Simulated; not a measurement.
# Rh2Ga6, PBE: a self-consistent calculation at fixed positions

Program: an electronic-structure code (development build), plane waves with its own PAW datasets. The cell is strained, with displaced atoms. It was generated, and needn't be a real material.

## Input

Lengths are in Å, energies in eV and positions fractional. Keys for the starting density, mixing and convergence are left out.

```yaml
crystal:
  lattice:
    - [3.274049, 0.002732, -0.00059]
    - [1.633126, -4.652703, 0.000793]
    - [0.001554, 0.002009, -8.603693]
  atoms:
    - { symbol: Rh, position: [0.155858, 0.537009, 0.630248] }
    - { symbol: Rh, position: [0.869437, 0.452749, 0.141147] }
    - { symbol: Ga, position: [0.661261, 0.714841, 0.438125] }
    - { symbol: Ga, position: [0.329633, 0.217529, 0.917939] }
    - { symbol: Ga, position: [0.957826, 0.079347, 0.638771] }
    - { symbol: Ga, position: [0.983629, 0.978732, 0.11412] }
    - { symbol: Ga, position: [0.678575, 0.691455, 0.8477] }
    - { symbol: Ga, position: [0.535628, 0.267637, 0.329106] }
kpoints:
  mp_grid: { grid: [6, 4, 2], shift: [0.0, 0.0, 0.0] }
magnetization:
  spin_polarized: false
scf:
  occupations: { method: cold, width: 0.0296 }
  lower_state_search: "off"
hamiltonian:
  pseudopotentials: { kind: paw }
  xc: pbe
basis:
  ecutwfc: 420
```

## Result

- Free energy: -35505.1843 eV per cell, -4438.1480 eV per atom (its zero depends on the PAW datasets)
- Energy extrapolated to zero smearing: -35505.1842 eV per cell
- Valence electrons: 112
- k-points at the start of the run: 28
- Spin: not polarised

Electrons near each atom are the smooth valence density's integral over a sphere (radii in Å: Rh 1.40, Ga 1.40). The spheres may overlap, only waves up to 11 Å⁻¹ are summed, and the values aren't ionic charges.

| Atom | Electrons |
|---|---|
| Rh 1 | 16.51 |
| Rh 2 | 16.49 |
| Ga 3 | 12.23 |
| Ga 4 | 12.23 |
| Ga 5 | 11.99 |
| Ga 6 | 12.30 |
| Ga 7 | 12.16 |
| Ga 8 | 12.29 |

Long-wave Fourier components of the smooth valence density, as the integral over the cell of the density times exp(-iG·r), in electrons:

| h k l | d, Å | Re | Im |
|---|---|---|---|
| 0 0 1 | 8.604 | 1.06 | 1.24 |
| 0 1 0 | 4.654 | -11.8 | -5.32 |
| 0 0 2 | 4.302 | -0.33 | -12.1 |
| 0 1 -1 | 4.094 | 13.8 | -8.54 |
| 0 1 1 | 4.093 | -3.65 | -7.55 |
| 0 1 -2 | 3.160 | 6.72 | 4.96 |
| 0 1 2 | 3.158 | 1.14 | 5.72 |
| 1 0 0 | 3.090 | 9.49 | 12.4 |
| 1 1 0 | 3.087 | -9.52 | -1.36 |
| 1 0 1 | 2.909 | 17.2 | 3.45 |
| 1 0 -1 | 2.908 | -8.77 | -3.86 |
| 1 1 1 | 2.906 | -8.27 | -17.1 |
| 1 1 -1 | 2.905 | -3.43 | -1.82 |
| 0 0 3 | 2.868 | -1.33 | 2.61 |

This state isn't known to be the ground state.
